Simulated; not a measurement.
# P4V4Se4, a composed functional: a self-consistent calculation at fixed positions

Program: an electronic-structure code (development build), plane waves with its own PAW datasets. The cell is a known structure type with other elements put in, at an estimated volume. It was generated, and needn't be a real material.

## Input

Lengths are in Å, energies in eV and positions fractional. Keys for the starting density, mixing and convergence are left out.

```yaml
crystal:
  lattice:
    - [7.049824, 0.0, 0.0]
    - [0.0, 3.777988, 0.0]
    - [0.0, 0.0, 8.444412]
  atoms:
    - { symbol: P, position: [0.765, 0.25, 0.613] }
    - { symbol: P, position: [0.735, 0.75, 0.113] }
    - { symbol: P, position: [0.265, 0.25, 0.887] }
    - { symbol: P, position: [0.235, 0.75, 0.387] }
    - { symbol: V, position: [0.126, 0.25, 0.544] }
    - { symbol: V, position: [0.374, 0.75, 0.044] }
    - { symbol: V, position: [0.626, 0.25, 0.956] }
    - { symbol: V, position: [0.874, 0.75, 0.456] }
    - { symbol: Se, position: [0.035, 0.25, 0.173] }
    - { symbol: Se, position: [0.465, 0.75, 0.673] }
    - { symbol: Se, position: [0.535, 0.25, 0.327] }
    - { symbol: Se, position: [0.965, 0.75, 0.827] }
kpoints:
  mp_grid: { grid: [3, 5, 2], shift: [0.0, 0.5, 0.0] }
magnetization:
  spin_polarized: false
scf:
  occupations: { method: fermi_dirac }
  lower_state_search: "off"
hamiltonian:
  pseudopotentials: { kind: paw }
  xc: { exchange: { rpbe: 0.22, rpw86: 0.78 }, correlation: lyp }
basis:
  ecutwfc: 420
```

## Result

- Free energy: -36776.6223 eV per cell, -3064.7185 eV per atom (its zero depends on the PAW datasets)
- Energy extrapolated to zero smearing: -36776.3935 eV per cell
- Valence electrons: 136
- k-points at the start of the run: 12
- Spin: not polarised

Electrons near each atom are the smooth valence density's integral over a sphere (radii in Å: P 1.39, V 1.40, Se 1.40). The spheres may overlap, only waves up to 11 Å⁻¹ are summed, and the values aren't ionic charges.

| Atom | Electrons |
|---|---|
| P 1 | 4.48 |
| P 2 | 4.48 |
| P 3 | 4.48 |
| P 4 | 4.48 |
| V 5 | 12.08 |
| V 6 | 12.08 |
| V 7 | 12.08 |
| V 8 | 12.08 |
| Se 9 | 14.82 |
| Se 10 | 14.82 |
| Se 11 | 14.82 |
| Se 12 | 14.82 |

Long-wave Fourier components of the smooth valence density, as its integral over the cell times exp(-iG·r), in electrons:

| h k l | d, Å | Re | Im |
|---|---|---|---|
| 1 0 1 | 5.412 | -5.73 | 0.00 |
| 1 0 -1 | 5.412 | -5.73 | 0.00 |
| 0 0 2 | 4.222 | 7.13 | 0.00 |
| 1 0 2 | 3.622 | -12.7 | 0.00 |
| 1 0 -2 | 3.622 | 12.7 | 0.00 |
| 2 0 0 | 3.525 | 33.5 | 0.00 |
| 0 1 1 | 3.449 | -25.9 | 0.00 |
| 0 1 -1 | 3.449 | 25.9 | 0.00 |
| 2 0 1 | 3.253 | -8.80 | 0.00 |
| 2 0 -1 | 3.253 | 8.80 | 0.00 |
| 1 1 1 | 3.098 | 12.9 | 0.00 |
| 1 1 -1 | 3.098 | 12.9 | 0.00 |
| 1 -1 1 | 3.098 | -12.9 | 0.00 |
| 1 -1 -1 | 3.098 | -12.9 | 0.00 |

This state isn't known to be the ground state.
